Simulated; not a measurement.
# Bi2O7BrErSrGe, r2SCAN: a self-consistent calculation at fixed positions

Program: an electronic-structure code (development build), plane waves with its own PAW datasets. The cell is a stack of two films. It was generated, and needn't be a real material.

## Input

Lengths are in Å, energies in eV and positions fractional. Keys for the starting density, mixing and convergence are left out.

```yaml
crystal:
  lattice:
    - [3.799067, -0.000882, 0.009843]
    - [0.000882, -3.796366, 0.007276]
    - [0.035187, -0.026012, 13.602819]
  atoms:
    - { symbol: Bi, position: [0.061723, 0.80944, 0.23604] }
    - { symbol: Bi, position: [0.086986, 0.833391, 0.605317] }
    - { symbol: O, position: [0.568119, 0.849946, 0.309147] }
    - { symbol: O, position: [0.081935, 0.351872, 0.312891] }
    - { symbol: O, position: [0.580702, 0.83069, 0.521759] }
    - { symbol: O, position: [0.06397, 0.339824, 0.523577] }
    - { symbol: Br, position: [0.587631, 0.331582, 0.076727] }
    - { symbol: Er, position: [0.589906, 0.33305, 0.419265] }
    - { symbol: Sr, position: [0.136999, 0.385385, 0.918583] }
    - { symbol: Ge, position: [0.636182, 0.853814, 0.780931] }
    - { symbol: O, position: [0.632356, 0.85286, 0.915241] }
    - { symbol: O, position: [0.620603, 0.362261, 0.778715] }
    - { symbol: O, position: [0.128977, 0.864241, 0.782043] }
kpoints:
  mp_grid: { grid: [5, 5, 2], shift: [0.0, 0.0, 0.0] }
magnetization:
  spin_polarized: false
scf:
  occupations: { method: fermi_dirac }
  lower_state_search: standard
hamiltonian:
  pseudopotentials: { kind: paw }
  xc: r2scan
basis:
  ecutwfc: 500
```

## Result

- Free energy: -51555.8290 eV per cell, -3965.8330 eV per atom (its zero depends on the PAW datasets)
- Energy extrapolated to zero smearing: -51555.6326 eV per cell
- Valence electrons: 125
- k-points at the start of the run: 26
- Spin: not polarised

Electrons near each atom are the smooth valence density's integral over a sphere (radii in Å: Bi 1.40, O 0.95, Br 1.40, Er 1.40, Sr 1.40, Ge 1.40). The spheres may overlap, only waves up to 11 Å⁻¹ are summed, and the values aren't ionic charges.

| Atom | Electrons |
|---|---|
| Bi 1 | 12.91 |
| Bi 2 | 12.85 |
| O 3 | 5.77 |
| O 4 | 5.79 |
| O 5 | 5.74 |
| O 6 | 5.75 |
| Br 7 | 6.20 |
| Er 8 | 19.95 |
| Sr 9 | 8.12 |
| Ge 10 | 14.24 |
| O 11 | 5.71 |
| O 12 | 5.73 |
| O 13 | 5.80 |

Long-wave Fourier components of the smooth valence density, as its integral over the cell times exp(-iG·r), in electrons:

| h k l | d, Å | Re | Im |
|---|---|---|---|
| 0 0 1 | 13.603 | -20.7 | 4.34 |
| 0 0 2 | 6.801 | -8.09 | 23.2 |
| 0 0 3 | 4.534 | -10.8 | 0.34 |
| 1 0 0 | 3.799 | -7.06 | 9.59 |
| 0 1 0 | 3.796 | 2.87 | 8.10 |
| 1 0 1 | 3.664 | -0.81 | -3.58 |
| 0 1 1 | 3.660 | -10.4 | 15.4 |
| 1 0 -1 | 3.654 | 5.30 | 0.23 |
| 0 1 -1 | 3.653 | 15.4 | -4.42 |
| 0 0 4 | 3.401 | 10.0 | -10.4 |
| 1 0 2 | 3.324 | -20.3 | -18.7 |
| 0 1 2 | 3.320 | 0.50 | -30.4 |
| 0 1 -2 | 3.309 | -27.7 | -13.7 |
| 1 0 -2 | 3.309 | 4.64 | 20.8 |

This state isn't known to be the ground state.
